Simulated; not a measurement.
# Au4KClO6, a composed functional: a self-consistent calculation at fixed positions

Program: an electronic-structure code (development build), plane waves with its own PAW datasets. The cell is a known structure type with other elements put in, then strained and with its atoms displaced. It was generated, and needn't be a real material.

## Input

Lengths are in Å, energies in eV and positions fractional. Keys for the starting density, mixing and convergence are left out.

```yaml
crystal:
  lattice:
    - [5.152297, -0.015241, 0.012976]
    - [-2.589347, 4.385362, -0.03261]
    - [0.021971, -0.051072, 8.632434]
  atoms:
    - { symbol: Au, position: [0.330518, 0.691376, 0.289389] }
    - { symbol: Au, position: [0.673595, 0.333178, 0.303522] }
    - { symbol: Au, position: [0.330603, 0.660067, 0.702994] }
    - { symbol: Au, position: [0.670169, 0.339405, 0.70663] }
    - { symbol: K, position: [0.007436, 0.9977, 0.994664] }
    - { symbol: Cl, position: [0.020061, 0.012499, 0.491409] }
    - { symbol: O, position: [0.509543, 0.495467, 0.178529] }
    - { symbol: O, position: [0.004496, 0.512563, 0.191135] }
    - { symbol: O, position: [0.491033, 0.997887, 0.184964] }
    - { symbol: O, position: [0.508929, 0.514868, 0.813809] }
    - { symbol: O, position: [0.497297, 0.989279, 0.809762] }
    - { symbol: O, position: [0.000587, 0.488251, 0.821788] }
kpoints:
  mp_grid: { grid: [4, 4, 2], shift: [0.5, 0.0, 0.5] }
magnetization:
  spin_polarized: false
scf:
  occupations: { method: fermi_dirac }
  lower_state_search: "off"
hamiltonian:
  pseudopotentials: { kind: paw }
  xc: { exchange: { pbe: 0.25, rpbe: 0.75 }, correlation: lyp }
basis:
  ecutwfc: 420
```

## Result

- Free energy: -58590.3411 eV per cell, -4882.5284 eV per atom (its zero depends on the PAW datasets)
- Energy extrapolated to zero smearing: -58590.1918 eV per cell
- Valence electrons: 128
- k-points at the start of the run: 16
- Spin: not polarised

Electrons near each atom are the smooth valence density's integral over a sphere (radii in Å: Au 1.40, K 1.40, Cl 1.28, O 0.95). The spheres may overlap, only waves up to 11 Å⁻¹ are summed, and the values aren't ionic charges.

| Atom | Electrons |
|---|---|
| Au 1 | 19.63 |
| Au 2 | 19.08 |
| Au 3 | 19.39 |
| Au 4 | 19.19 |
| K 5 | 7.82 |
| Cl 6 | 6.11 |
| O 7 | 5.80 |
| O 8 | 6.11 |
| O 9 | 6.18 |
| O 10 | 6.02 |
| O 11 | 6.04 |
| O 12 | 5.95 |

Long-wave Fourier components of the smooth valence density, as its integral over the cell times exp(-iG·r), in electrons:

| h k l | d, Å | Re | Im |
|---|---|---|---|
| 0 0 1 | 8.632 | -4.46 | 0.04 |
| 1 -1 0 | 4.452 | -30.4 | -1.88 |
| 1 0 0 | 4.429 | -27.0 | -0.61 |
| 0 1 0 | 4.378 | -27.1 | 1.40 |
| 0 0 2 | 4.316 | -58.3 | 1.31 |
| 1 -1 1 | 3.974 | 3.92 | 3.79 |
| 1 0 -1 | 3.943 | 5.63 | 0.14 |
| 1 -1 -1 | 3.940 | 8.58 | -2.12 |
| 1 0 1 | 3.938 | 4.50 | -1.16 |
| 0 1 -1 | 3.923 | 3.66 | 4.00 |
| 0 1 1 | 3.886 | 5.92 | -1.48 |
| 1 -1 2 | 3.115 | 38.0 | -1.69 |
| 1 0 -2 | 3.094 | 36.0 | -1.91 |
| 0 1 -2 | 3.092 | 32.0 | -3.60 |

This state isn't known to be the ground state.
